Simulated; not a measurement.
# HoSr7S8, PBEsol +U: a self-consistent calculation at fixed positions

Program: an electronic-structure code (development build), plane waves with its own PAW datasets. The cell is a crystal's, with a point defect. It was generated, and needn't be a real material.

## Input

Lengths are in Å, energies in eV and positions fractional. Keys for the starting density, mixing and convergence are left out.

```yaml
crystal:
  lattice:
    - [0.0, 5.98862657, 5.98862657]
    - [5.98862657, 0.0, 5.98862657]
    - [5.98862657, 5.98862657, 0.0]
  atoms:
    - { symbol: Ho, position: [0.0, 0.0, 0.0], spin: 4.0 }
    - { symbol: Sr, position: [0.0, 0.0, 0.5] }
    - { symbol: Sr, position: [0.0, 0.5, 0.0] }
    - { symbol: Sr, position: [0.0, 0.5, 0.5] }
    - { symbol: Sr, position: [0.5, 0.0, 0.0] }
    - { symbol: Sr, position: [0.5, 0.0, 0.5] }
    - { symbol: Sr, position: [0.5, 0.5, 0.0] }
    - { symbol: Sr, position: [0.5, 0.5, 0.5] }
    - { symbol: S, position: [0.25, 0.25, 0.25] }
    - { symbol: S, position: [0.25, 0.25, 0.75] }
    - { symbol: S, position: [0.25, 0.75, 0.25] }
    - { symbol: S, position: [0.25, 0.75, 0.75] }
    - { symbol: S, position: [0.75, 0.25, 0.25] }
    - { symbol: S, position: [0.75, 0.25, 0.75] }
    - { symbol: S, position: [0.75, 0.75, 0.25] }
    - { symbol: S, position: [0.75, 0.75, 0.75] }
kpoints:
  mp_grid: { grid: [3, 3, 3], shift: [0.0, 0.0, 0.0] }
magnetization:
  spin_polarized: true
scf:
  occupations: { method: fermi_dirac, width: 0.0946 }
hamiltonian:
  pseudopotentials: { kind: paw }
  xc: pbesol
  hubbard:
    projectors: all-electron-ortho-atomic
    sites: [{ species: Ho, l: f, u_eff: 4.14 }]
basis:
  ecutwfc: 420
total_charge: 1
```

## Result

- Free energy: -42774.3241 eV per cell, -2673.3953 eV per atom (its zero depends on the PAW datasets)
- Energy extrapolated to zero smearing: -42774.3085 eV per cell
- Valence electrons: 138
- k-points at the start of the run: 14 (the crystal's symmetry wasn't imposed)
- Spin: collinear
- Total spin moment of the cell: about 4.0 μB

Electrons near each atom are the smooth valence density's integral over a sphere (radii in Å: Ho 1.40, Sr 1.40, S 1.32). The spheres may overlap, only waves up to 11 Å⁻¹ are summed, and the values aren't ionic charges. The spin moments are the program's own, from other spheres that don't overlap.

| Atom | Electrons | Spin moment, μB |
|---|---|---|
| Ho 1 | 18.49 | 3.93 |
| Sr 2 | 8.04 | 0.00 |
| Sr 3 | 8.04 | 0.00 |
| Sr 4 | 8.04 | 0.00 |
| Sr 5 | 8.04 | 0.00 |
| Sr 6 | 8.04 | 0.00 |
| Sr 7 | 8.04 | 0.00 |
| Sr 8 | 8.02 | 0.00 |
| S 9 | 5.32 | 0.00 |
| S 10 | 5.31 | 0.00 |
| S 11 | 5.31 | 0.00 |
| S 12 | 5.31 | 0.00 |
| S 13 | 5.31 | 0.00 |
| S 14 | 5.31 | 0.00 |
| S 15 | 5.31 | 0.00 |
| S 16 | 5.32 | 0.00 |

Eigenvalues of the Hubbard occupation matrices (spin up; spin down):

- Ho 1 4f: 1.00 1.00 1.00 1.00 1.00 1.00 1.00; 0.00 0.03 0.03 0.05 1.00 1.00 1.00

Long-wave Fourier components of the smooth valence density, as its integral over the cell times exp(-iG·r), in electrons:

| h k l | d, Å | Re | Im |
|---|---|---|---|
| 0 0 1 | 6.915 | 10.5 | 0.00 |
| 0 1 0 | 6.915 | 10.5 | 0.00 |
| 1 0 0 | 6.915 | 10.5 | 0.00 |
| 1 1 1 | 6.915 | 10.5 | 0.00 |
| 0 1 1 | 5.989 | 10.1 | 0.00 |
| 1 0 1 | 5.989 | 10.1 | 0.00 |
| 1 1 0 | 5.989 | 10.1 | 0.00 |
| 1 2 1 | 4.235 | 9.68 | 0.00 |
| 2 1 1 | 4.235 | 9.68 | 0.00 |
| 0 1 -1 | 4.235 | 9.68 | 0.00 |
| 1 0 -1 | 4.235 | 9.68 | 0.00 |
| 1 1 2 | 4.235 | 9.68 | 0.00 |
| 1 -1 0 | 4.235 | 9.68 | 0.00 |
| 0 1 2 | 3.611 | 9.27 | 0.00 |

This state isn't known to be the ground state. An open f shell has many self-consistent states, and a run often ends in a higher one.
